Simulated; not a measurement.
# Y2C2Cd2, r2SCAN with spin-orbit coupling: a self-consistent calculation at fixed positions

Program: an electronic-structure code (development build), plane waves with its own PAW datasets. The cell is a known structure type with other elements put in, at an estimated volume. It was generated, and needn't be a real material.

## Input

Lengths are in Å, energies in eV and positions fractional. Keys for the starting density, mixing and convergence are left out.

```yaml
crystal:
  lattice:
    - [0.0, 3.565131, 0.0]
    - [3.307844, -1.782565, 0.0]
    - [0.499164, 0.0, -9.588708]
  atoms:
    - { symbol: "Y", position: [0.147, 0.294, 0.864] }
    - { symbol: "Y", position: [0.853, 0.706, 0.136] }
    - { symbol: C, position: [0.42366, 0.84732, 0.9694] }
    - { symbol: C, position: [0.57634, 0.15268, 0.0306] }
    - { symbol: Cd, position: [0.1707, 0.3414, 0.3324] }
    - { symbol: Cd, position: [0.8293, 0.6586, 0.6676] }
kpoints:
  mp_grid: { grid: [6, 5, 2], shift: [0.0, 0.5, 0.0] }
magnetization:
  noncollinear: true
  spin_orbit: true
scf:
  occupations: { method: fermi_dirac }
hamiltonian:
  pseudopotentials: { kind: paw_fr }
  xc: r2scan
basis:
  ecutwfc: 500
```

## Result

- Free energy: -24732.3929 eV per cell, -4122.0655 eV per atom (its zero depends on the PAW datasets)
- Energy extrapolated to zero smearing: -24732.3499 eV per cell
- Valence electrons: 70
- k-points at the start of the run: 32
- Spin: spinor wavefunctions, with every site's spin moment under 0.01 μB

Electrons near each atom are the smooth valence density's integral over a sphere (radii in Å: Y 1.40, C 1.06, Cd 1.40). The spheres may overlap, only waves up to 11 Å⁻¹ are summed, and the values aren't ionic charges.

| Atom | Electrons |
|---|---|
| Y 1 | 9.32 |
| Y 2 | 9.32 |
| C 3 | 4.74 |
| C 4 | 4.74 |
| Cd 5 | 18.81 |
| Cd 6 | 18.81 |

Long-wave Fourier components of the smooth valence density, as its integral over the cell times exp(-iG·r), in electrons:

| h k l | d, Å | Re | Im |
|---|---|---|---|
| 0 0 1 | 9.589 | 1.81 | 0.00 |
| 0 0 2 | 4.794 | -13.3 | 0.00 |
| 0 1 0 | 3.303 | -15.8 | 0.00 |
| 0 0 3 | 3.196 | 22.9 | 0.00 |
| 0 1 1 | 3.175 | -4.97 | 0.00 |
| 1 0 0 | 3.138 | 15.3 | 0.00 |
| 1 -1 0 | 3.138 | 15.3 | 0.00 |
| 0 1 -1 | 3.074 | 20.9 | 0.00 |
| 1 0 1 | 3.004 | -20.1 | 0.00 |
| 1 -1 -1 | 3.004 | -20.1 | 0.00 |
| 1 0 -1 | 2.960 | 7.34 | 0.00 |
| 1 -1 1 | 2.960 | 7.36 | 0.00 |
| 0 1 2 | 2.789 | 35.7 | 0.00 |
| 0 1 -2 | 2.656 | -15.6 | 0.00 |

This state isn't known to be the ground state.
